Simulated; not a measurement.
# C2O8Ag2N4, r2SCAN: a self-consistent calculation at fixed positions

Program: an electronic-structure code (development build), plane waves with its own PAW datasets. The cell is disordered. It was generated, and needn't be a real material.

## Input

Lengths are in Å, energies in eV and positions fractional. Keys for the starting density, mixing and convergence are left out.

```yaml
crystal:
  lattice:
    - [5.483529, 0.458822, 0.747269]
    - [0.034036, 6.108114, -0.254616]
    - [0.559261, 0.715755, 6.529644]
  atoms:
    - { symbol: C, position: [0.766765, 0.562211, 0.383482] }
    - { symbol: C, position: [0.494725, 0.160032, 0.413521] }
    - { symbol: O, position: [0.420808, 0.65728, 0.280025] }
    - { symbol: O, position: [0.154761, 0.530515, 0.123033] }
    - { symbol: O, position: [0.895715, 0.929033, 0.529669] }
    - { symbol: O, position: [0.123239, 0.662711, 0.825423] }
    - { symbol: Ag, position: [0.167183, 0.107311, 0.82218] }
    - { symbol: Ag, position: [0.62, 0.713727, 0.873075] }
    - { symbol: O, position: [0.863447, 0.313702, 0.150247] }
    - { symbol: O, position: [0.380453, 0.799771, 0.558609] }
    - { symbol: O, position: [0.258742, 0.194748, 0.187565] }
    - { symbol: O, position: [0.633872, 0.085964, 0.077637] }
    - { symbol: "N", position: [0.000291, 0.265919, 0.470101] }
    - { symbol: "N", position: [0.436239, 0.449815, 0.617916] }
    - { symbol: "N", position: [0.70533, 0.274699, 0.780175] }
    - { symbol: "N", position: [0.092056, 0.600699, 0.51634] }
kpoints:
  mp_grid: { grid: [4, 3, 3], shift: [0.5, 0.0, 0.0] }
magnetization:
  spin_polarized: false
scf:
  occupations: { method: fermi_dirac }
  lower_state_search: "off"
hamiltonian:
  pseudopotentials: { kind: paw }
  xc: r2scan
basis:
  ecutwfc: 500
```

## Result

- Free energy: -21731.6038 eV per cell, -1358.2252 eV per atom (its zero depends on the PAW datasets)
- Energy extrapolated to zero smearing: -21731.3954 eV per cell
- Valence electrons: 114
- k-points at the start of the run: 18
- Spin: not polarised

Electrons near each atom are the smooth valence density's integral over a sphere (radii in Å: C 1.06, O 0.95, Ag 1.40, N 1.02). The spheres may overlap, only waves up to 11 Å⁻¹ are summed, and the values aren't ionic charges.

| Atom | Electrons |
|---|---|
| C 1 | 2.82 |
| C 2 | 2.75 |
| O 3 | 5.18 |
| O 4 | 5.14 |
| O 5 | 5.18 |
| O 6 | 5.20 |
| Ag 7 | 17.63 |
| Ag 8 | 17.62 |
| O 9 | 5.17 |
| O 10 | 5.21 |
| O 11 | 5.17 |
| O 12 | 5.18 |
| N 13 | 4.09 |
| N 14 | 4.14 |
| N 15 | 4.09 |
| N 16 | 4.04 |

Long-wave Fourier components of the smooth valence density, as its integral over the cell times exp(-iG·r), in electrons:

| h k l | d, Å | Re | Im |
|---|---|---|---|
| 0 0 1 | 6.414 | 7.82 | 17.0 |
| 0 1 0 | 6.085 | -0.93 | 1.77 |
| 1 0 0 | 5.397 | -1.72 | -8.28 |
| 1 0 1 | 4.671 | -1.60 | 3.60 |
| 0 1 1 | 4.530 | -6.82 | 6.58 |
| 0 1 -1 | 4.307 | 12.0 | -11.5 |
| 1 1 0 | 4.184 | -3.09 | -19.1 |
| 1 -1 0 | 3.906 | 9.45 | 11.9 |
| 1 1 1 | 3.891 | 2.34 | -7.99 |
| 1 0 -1 | 3.741 | -6.10 | 2.64 |
| 1 -1 1 | 3.543 | 10.1 | 20.1 |
| 1 1 -1 | 3.213 | -21.9 | -10.5 |
| 0 0 2 | 3.207 | -5.07 | 11.2 |
| 1 -1 -1 | 3.161 | -0.90 | -15.0 |

This state isn't known to be the ground state.
